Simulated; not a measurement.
# ScBrBi2O4Ge4Ce2Ni2, PBE: a self-consistent calculation at fixed positions

Program: an electronic-structure code (development build), plane waves with its own PAW datasets. The cell is a stack of two films. It was generated, and needn't be a real material.

## Input

Lengths are in Å, energies in eV and positions fractional. Keys for the starting density, mixing and convergence are left out.

```yaml
crystal:
  lattice:
    - [4.074739, -0.008509, 0.015065]
    - [-0.018737, 8.965028, 0.121472]
    - [0.03188, 0.11674, 8.513343]
  atoms:
    - { symbol: Sc, position: [0.777191, 0.581266, 0.126753] }
    - { symbol: Br, position: [0.759533, 0.078823, 0.092426] }
    - { symbol: Bi, position: [0.200246, 0.318912, 0.317989] }
    - { symbol: Bi, position: [0.270037, 0.839223, 0.350471] }
    - { symbol: O, position: [0.727034, 0.459637, 0.300003] }
    - { symbol: O, position: [0.20335, 0.43014, 0.098577] }
    - { symbol: O, position: [0.738181, 0.707957, 0.325732] }
    - { symbol: O, position: [0.246024, 0.697794, 0.117277] }
    - { symbol: Ge, position: [0.197768, 0.474205, 0.52381] }
    - { symbol: Ge, position: [0.741751, 0.60232, 0.585544] }
    - { symbol: Ce, position: [0.268584, 0.673471, 0.866275] }
    - { symbol: Ce, position: [0.714704, 0.282621, 0.753078] }
    - { symbol: Ge, position: [0.214663, 0.032741, 0.693096] }
    - { symbol: Ge, position: [0.691119, 0.958222, 0.918747] }
    - { symbol: Ni, position: [0.303318, 0.076122, 0.956735] }
    - { symbol: Ni, position: [0.825815, 0.874295, 0.644532] }
kpoints:
  mp_grid: { grid: [5, 2, 2], shift: [0.0, 0.5, 0.0] }
magnetization:
  spin_polarized: false
scf:
  occupations: { method: fermi_dirac }
  lower_state_search: "off"
hamiltonian:
  pseudopotentials: { kind: paw }
  xc: pbe
basis:
  ecutwfc: 420
```

## Result

- Free energy: -73986.2867 eV per cell, -4624.1429 eV per atom (its zero depends on the PAW datasets)
- Energy extrapolated to zero smearing: -73985.9914 eV per cell
- Valence electrons: 188
- k-points at the start of the run: 10
- Spin: not polarised

Electrons near each atom are the smooth valence density's integral over a sphere (radii in Å: Sc 1.40, Br 1.40, Bi 1.40, O 0.95, Ge 1.40, Ce 1.40, Ni 1.38). The spheres may overlap, only waves up to 11 Å⁻¹ are summed, and the values aren't ionic charges.

| Atom | Electrons |
|---|---|
| Sc 1 | 10.24 |
| Br 2 | 6.88 |
| Bi 3 | 13.00 |
| Bi 4 | 12.60 |
| O 5 | 5.71 |
| O 6 | 5.62 |
| O 7 | 5.61 |
| O 8 | 5.67 |
| Ge 9 | 13.48 |
| Ge 10 | 13.06 |
| Ce 11 | 9.43 |
| Ce 12 | 9.33 |
| Ge 13 | 13.13 |
| Ge 14 | 14.36 |
| Ni 15 | 18.43 |
| Ni 16 | 17.65 |

Long-wave Fourier components of the smooth valence density, as its integral over the cell times exp(-iG·r), in electrons:

| h k l | d, Å | Re | Im |
|---|---|---|---|
| 0 1 0 | 8.963 | 6.54 | 18.3 |
| 0 0 1 | 8.511 | -1.26 | 12.2 |
| 0 1 1 | 6.257 | 23.5 | 21.3 |
| 0 1 -1 | 6.089 | 26.3 | -42.7 |
| 0 2 0 | 4.481 | 27.1 | 1.36 |
| 0 0 2 | 4.255 | 1.51 | -7.89 |
| 1 0 0 | 4.075 | 5.12 | -8.88 |
| 0 2 1 | 4.011 | 14.9 | -11.2 |
| 0 2 -1 | 3.921 | 0.66 | -43.7 |
| 0 1 2 | 3.885 | 9.29 | 16.3 |
| 0 1 -2 | 3.804 | -10.9 | -11.7 |
| 1 -1 0 | 3.715 | 13.7 | -6.64 |
| 1 1 0 | 3.703 | -27.2 | -3.52 |
| 1 0 1 | 3.686 | -27.2 | -6.03 |

This state isn't known to be the ground state.
